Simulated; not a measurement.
# In2, a composed functional: a self-consistent calculation at fixed positions

Program: an electronic-structure code (development build), plane waves with its own PAW datasets. The cell is a known structure type with other elements put in, at an estimated volume. It was generated, and needn't be a real material.

## Input

Lengths are in Å, energies in eV and positions fractional. Keys for the starting density, mixing and convergence are left out.

```yaml
crystal:
  lattice:
    - [1.677153, 2.904911, 0.0]
    - [-1.677153, 2.904911, 0.0]
    - [0.0, 0.0, 5.334382]
  atoms:
    - { symbol: In, position: [0.3333, 0.3334, 0.25] }
    - { symbol: In, position: [0.6666, 0.6667, 0.75] }
kpoints:
  mp_grid: { grid: [6, 6, 4], shift: [0.0, 0.0, 0.0] }
magnetization:
  spin_polarized: false
scf:
  occupations: { method: gaussian, width: 0.2898 }
  lower_state_search: "off"
hamiltonian:
  pseudopotentials: { kind: paw }
  xc: { exchange: slater, correlation: lyp }
basis:
  ecutwfc: 420
```

## Result

- Free energy: -10795.8967 eV per cell, -5397.9484 eV per atom (its zero depends on the PAW datasets)
- Energy extrapolated to zero smearing: -10795.8842 eV per cell
- Valence electrons: 26
- k-points at the start of the run: 39
- Spin: not polarised

Electrons near each atom are the smooth valence density's integral over a sphere (radii in Å: In 1.40). The spheres may overlap, only waves up to 11 Å⁻¹ are summed, and the values aren't ionic charges.

| Atom | Electrons |
|---|---|
| In 1 | 11.40 |
| In 2 | 11.40 |

Long-wave Fourier components of the smooth valence density, as its integral over the cell times exp(-iG·r), in electrons:

| h k l | d, Å | Re | Im |
|---|---|---|---|
| 0 1 0 | 2.905 | -7.30 | 0.00 |
| 1 0 0 | 2.905 | -7.30 | 0.00 |
| 1 1 0 | 2.905 | -7.29 | 0.00 |
| 0 0 2 | 2.667 | -13.4 | 0.00 |
| 0 1 1 | 2.551 | -11.1 | 0.00 |
| 0 1 -1 | 2.551 | 11.1 | 0.00 |
| 1 0 1 | 2.551 | -11.1 | 0.00 |
| 1 0 -1 | 2.551 | 11.1 | 0.00 |
| 1 1 1 | 2.551 | 11.1 | 0.00 |
| 1 1 -1 | 2.551 | -11.1 | 0.00 |
| 0 1 2 | 1.965 | 4.60 | 0.00 |
| 0 1 -2 | 1.965 | 4.60 | 0.00 |
| 1 0 2 | 1.965 | 4.60 | 0.00 |
| 1 0 -2 | 1.965 | 4.60 | 0.00 |

This state isn't known to be the ground state.
